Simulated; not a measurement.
# NdSi, HSE06: a self-consistent calculation at fixed positions

Program: an electronic-structure code (development build), plane waves with its own PAW datasets. The cell is a known structure type with other elements put in, at an estimated volume. It was generated, and needn't be a real material.

## Input

Lengths are in Å, energies in eV and positions fractional. Keys for the starting density, mixing and convergence are left out.

```yaml
crystal:
  lattice:
    - [0.0, 2.82855006, 2.82855006]
    - [2.82855006, 0.0, 2.82855006]
    - [2.82855006, 2.82855006, 0.0]
  atoms:
    - { symbol: Nd, position: [0.0, 0.0, 0.0], spin: 3.0 }
    - { symbol: Si, position: [0.5, 0.5, 0.5] }
kpoints:
  mp_grid: { grid: [3, 3, 3], shift: [0, 0, 0] }
magnetization:
  spin_polarized: true
scf:
  occupations: { method: fermi_dirac }
hamiltonian:
  pseudopotentials: { kind: paw }
  xc: hse06
basis:
  ecutwfc: 420
```

## Result

The hybrid ran on the mesh above. Its free energy and density were then corrected to a 6×6×6 mesh, by adding the change that a PBE run showed between the two meshes.

- Free energy: -7970.7290 eV per cell, -3985.3645 eV per atom (its zero depends on the PAW datasets)
- Valence electrons: 18
- Spin: collinear
- Total spin moment of the cell: about 3.1 μB

Electrons near each atom are the smooth valence density's integral over a sphere (radii in Å: Nd 1.40, Si 1.40). The spheres may overlap, only waves up to 11 Å⁻¹ are summed, and the values aren't ionic charges. The spin moments are the program's own, from other spheres that don't overlap.

| Atom | Electrons | Spin moment, μB |
|---|---|---|
| Nd 1 | 11.64 | 3.00 |
| Si 2 | 3.44 | -0.02 |

Long-wave Fourier components of the smooth valence density, as its integral over the cell times exp(-iG·r), in electrons:

| h k l | d, Å | Re | Im |
|---|---|---|---|
| 0 0 1 | 3.266 | 5.81 | 0.00 |
| 0 1 0 | 3.266 | 5.81 | 0.00 |
| 1 0 0 | 3.266 | 5.81 | 0.00 |
| 1 1 1 | 3.266 | 5.82 | 0.00 |
| 0 1 1 | 2.829 | 6.87 | 0.00 |
| 1 0 1 | 2.829 | 6.87 | 0.00 |
| 1 1 0 | 2.829 | 6.87 | 0.00 |
| 1 2 1 | 2.000 | 3.13 | 0.00 |
| 2 1 1 | 2.000 | 3.13 | 0.00 |
| 0 1 -1 | 2.000 | 3.13 | 0.00 |
| 1 0 -1 | 2.000 | 3.13 | 0.00 |
| 1 1 2 | 2.000 | 3.13 | 0.00 |
| 1 -1 0 | 2.000 | 3.13 | 0.00 |
| 0 1 2 | 1.706 | 2.07 | 0.00 |

This state isn't known to be the ground state. A hybrid can settle in a wrong state on a partly filled d or f shell, so these values are doubtful.
